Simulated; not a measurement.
# Bi2O6Al2, PBE: a self-consistent calculation at fixed positions

Program: an electronic-structure code (development build), plane waves with its own PAW datasets. The cell is disordered. It was generated, and needn't be a real material.

## Input

Lengths are in Å, energies in eV and positions fractional. Keys for the starting density, mixing and convergence are left out.

```yaml
crystal:
  lattice:
    - [5.393437, -0.388757, -0.461176]
    - [0.740086, 4.830539, 0.72257]
    - [-0.999575, -0.360202, 4.754303]
  atoms:
    - { symbol: Bi, position: [0.846651, 0.204943, 0.775866] }
    - { symbol: Bi, position: [0.197399, 0.011435, 0.397983] }
    - { symbol: O, position: [0.68481, 0.672492, 0.600017] }
    - { symbol: O, position: [0.68167, 0.805547, 0.952392] }
    - { symbol: O, position: [0.496465, 0.254833, 0.206338] }
    - { symbol: O, position: [0.375684, 0.018241, 0.917448] }
    - { symbol: O, position: [0.361368, 0.534658, 0.503764] }
    - { symbol: O, position: [0.507512, 0.489298, 0.900276] }
    - { symbol: Al, position: [0.111248, 0.681015, 0.889611] }
    - { symbol: Al, position: [0.931159, 0.533408, 0.321579] }
kpoints:
  mp_grid: { grid: [4, 4, 4], shift: [0.0, 0.5, 0.0] }
magnetization:
  spin_polarized: false
scf:
  occupations: { method: cold, width: 0.2175 }
  lower_state_search: "off"
hamiltonian:
  pseudopotentials: { kind: paw }
  xc: pbe
basis:
  ecutwfc: 420
```

## Result

- Free energy: -29252.0439 eV per cell, -2925.2044 eV per atom (its zero depends on the PAW datasets)
- Energy extrapolated to zero smearing: -29252.0439 eV per cell
- Valence electrons: 72
- k-points at the start of the run: 32
- Spin: not polarised

Electrons near each atom are the smooth valence density's integral over a sphere (radii in Å: Bi 1.40, O 0.95, Al 1.40). The spheres may overlap, only waves up to 11 Å⁻¹ are summed, and the values aren't ionic charges.

| Atom | Electrons |
|---|---|
| Bi 1 | 12.83 |
| Bi 2 | 12.82 |
| O 3 | 5.48 |
| O 4 | 5.43 |
| O 5 | 5.37 |
| O 6 | 5.43 |
| O 7 | 5.44 |
| O 8 | 5.41 |
| Al 9 | 2.08 |
| Al 10 | 2.14 |

Long-wave Fourier components of the smooth valence density, as its integral over the cell times exp(-iG·r), in electrons:

| h k l | d, Å | Re | Im |
|---|---|---|---|
| 1 0 0 | 5.190 | -9.21 | 0.24 |
| 0 1 0 | 4.920 | 6.29 | -5.48 |
| 0 0 1 | 4.666 | -0.91 | 9.22 |
| 1 0 -1 | 4.099 | 8.48 | 8.14 |
| 1 1 0 | 3.724 | 7.74 | -10.8 |
| 0 1 1 | 3.494 | 1.48 | -6.24 |
| 1 -1 0 | 3.435 | 8.77 | -3.74 |
| 0 1 -1 | 3.287 | 1.70 | 0.95 |
| 1 1 -1 | 3.165 | -10.3 | 0.10 |
| 1 -1 -1 | 3.133 | 8.84 | 3.99 |
| 1 0 1 | 3.063 | -18.9 | 9.51 |
| 1 1 1 | 2.709 | 0.29 | 7.83 |
| 2 0 -1 | 2.605 | 16.1 | 6.08 |
| 2 0 0 | 2.595 | -5.51 | 3.87 |

This state isn't known to be the ground state.
